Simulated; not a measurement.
# In2Si2O7, PBE: a self-consistent calculation at fixed positions

Program: an electronic-structure code (development build), plane waves with its own PAW datasets. The cell is a slab in vacuum. It was generated, and needn't be a real material.

## Input

Lengths are in Å, energies in eV and positions fractional. Keys for the starting density, mixing and convergence are left out.

```yaml
crystal:
  lattice:
    - [5.469181, 0.0, 0.0]
    - [-1.371887, -5.400463, 0.0]
    - [0.0, 0.0, 12.700362]
  atoms:
    - { symbol: In, position: [0.793157, 0.406131, 0.239089] }
    - { symbol: In, position: [0.408488, 0.778452, 0.232431] }
    - { symbol: Si, position: [0.254674, 0.258981, 0.091755] }
    - { symbol: Si, position: [0.784746, 0.797321, 0.018468] }
    - { symbol: O, position: [0.027345, 0.025131, 0.05281] }
    - { symbol: O, position: [0.528929, 0.521252, 0.341046] }
    - { symbol: O, position: [0.667509, 0.669137, 0.136226] }
    - { symbol: O, position: [0.153994, 0.46638, 0.153444] }
    - { symbol: O, position: [0.736026, 0.032024, 0.313818] }
    - { symbol: O, position: [0.055663, 0.734084, 0.31769] }
    - { symbol: O, position: [0.466686, 0.136886, 0.151929] }
kpoints:
  mp_grid: { grid: [4, 4, 1], shift: [0.5, 0.5, 0.0] }
magnetization:
  spin_polarized: false
scf:
  occupations: { method: cold, width: 0.0175 }
  lower_state_search: "off"
hamiltonian:
  pseudopotentials: { kind: paw }
  xc: pbe
basis:
  ecutwfc: 420
```

## Result

- Free energy: -16432.0440 eV per cell, -1493.8222 eV per atom (its zero depends on the PAW datasets)
- Energy extrapolated to zero smearing: -16432.0441 eV per cell
- Valence electrons: 76
- k-points at the start of the run: 8
- Spin: not polarised

Electrons near each atom are the smooth valence density's integral over a sphere (radii in Å: In 1.40, Si 1.40, O 0.95). The spheres may overlap, only waves up to 11 Å⁻¹ are summed, and the values aren't ionic charges.

| Atom | Electrons |
|---|---|
| In 1 | 11.46 |
| In 2 | 11.60 |
| Si 3 | 5.84 |
| Si 4 | 4.46 |
| O 5 | 5.90 |
| O 6 | 5.40 |
| O 7 | 5.79 |
| O 8 | 5.81 |
| O 9 | 5.36 |
| O 10 | 5.37 |
| O 11 | 5.74 |

Long-wave Fourier components of the smooth valence density, as its integral over the cell times exp(-iG·r), in electrons:

| h k l | d, Å | Re | Im |
|---|---|---|---|
| 0 0 1 | 12.700 | 16.9 | -59.1 |
| 0 0 2 | 6.350 | -28.0 | -13.3 |
| 0 1 0 | 5.401 | -5.87 | 8.38 |
| 1 0 0 | 5.301 | -5.84 | 7.31 |
| 0 1 1 | 4.970 | 10.5 | 6.67 |
| 0 1 -1 | 4.970 | -3.23 | -10.2 |
| 1 0 1 | 4.892 | 8.63 | 5.78 |
| 1 0 -1 | 4.892 | -3.43 | -10.4 |
| 1 -1 0 | 4.357 | -2.27 | 1.22 |
| 0 0 3 | 4.234 | -0.44 | 8.29 |
| 1 -1 1 | 4.121 | 7.60 | 9.94 |
| 1 -1 -1 | 4.121 | 5.46 | -8.52 |
| 0 1 2 | 4.114 | 6.00 | -5.06 |
| 0 1 -2 | 4.114 | 15.0 | -5.46 |

This state isn't known to be the ground state.
